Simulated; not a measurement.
# YAu3, a composed functional: a self-consistent calculation at fixed positions

Program: an electronic-structure code (development build), plane waves with its own PAW datasets. The cell is a known structure type with other elements put in, at an estimated volume, with no exact symmetry. It was generated, and needn't be a real material.

## Input

Lengths are in Å, energies in eV and positions fractional. Keys for the starting density, mixing and convergence are left out.

```yaml
crystal:
  lattice:
    - [4.42073053, 0.00115965, -0.03018376]
    - [0.00115965, 4.42245162, 0.01181216]
    - [-0.03018376, 0.01181216, 4.38967927]
  atoms:
    - { symbol: "Y", position: [0.944723, 0.990626, 0.990544] }
    - { symbol: Au, position: [0.007611, 0.508343, 0.467514] }
    - { symbol: Au, position: [0.524417, 0.025642, 0.460113] }
    - { symbol: Au, position: [0.463591, 0.491423, 0.002272] }
kpoints:
  mp_grid: { grid: [4, 4, 4], shift: [0.0, 0.0, 0.0] }
magnetization:
  spin_polarized: false
scf:
  occupations: { method: cold, width: 0.0124 }
  lower_state_search: "off"
hamiltonian:
  pseudopotentials: { kind: paw }
  xc: { exchange: r2scan, correlation: pbe }
basis:
  ecutwfc: 500
```

## Result

- Free energy: -43346.3331 eV per cell, -10836.5833 eV per atom (its zero depends on the PAW datasets)
- Energy extrapolated to zero smearing: -43346.3330 eV per cell
- Valence electrons: 68
- k-points at the start of the run: 36
- Spin: not polarised

Electrons near each atom are the smooth valence density's integral over a sphere (radii in Å: Y 1.40, Au 1.40). The spheres may overlap, only waves up to 11 Å⁻¹ are summed, and the values aren't ionic charges.

| Atom | Electrons |
|---|---|
| Y 1 | 8.77 |
| Au 2 | 17.83 |
| Au 3 | 17.86 |
| Au 4 | 17.83 |

Long-wave Fourier components of the smooth valence density, as its integral over the cell times exp(-iG·r), in electrons:

| h k l | d, Å | Re | Im |
|---|---|---|---|
| 0 1 0 | 4.422 | -7.96 | -1.98 |
| 1 0 0 | 4.420 | -7.68 | 0.72 |
| 0 0 1 | 4.389 | -7.01 | -6.57 |
| 1 0 -1 | 3.136 | -7.24 | -3.15 |
| 1 1 0 | 3.127 | -7.01 | 10.6 |
| 1 -1 0 | 3.126 | -7.15 | 3.56 |
| 0 1 1 | 3.124 | -6.85 | 0.84 |
| 0 1 -1 | 3.107 | -6.07 | 0.96 |
| 1 0 1 | 3.094 | -6.76 | -1.21 |
| 1 -1 -1 | 2.562 | 33.4 | -1.59 |
| 1 1 -1 | 2.554 | 31.4 | -3.99 |
| 1 1 1 | 2.540 | 33.0 | 4.93 |
| 1 -1 1 | 2.530 | 32.8 | 7.56 |
| 0 2 0 | 2.211 | 27.7 | -2.18 |

This state isn't known to be the ground state.
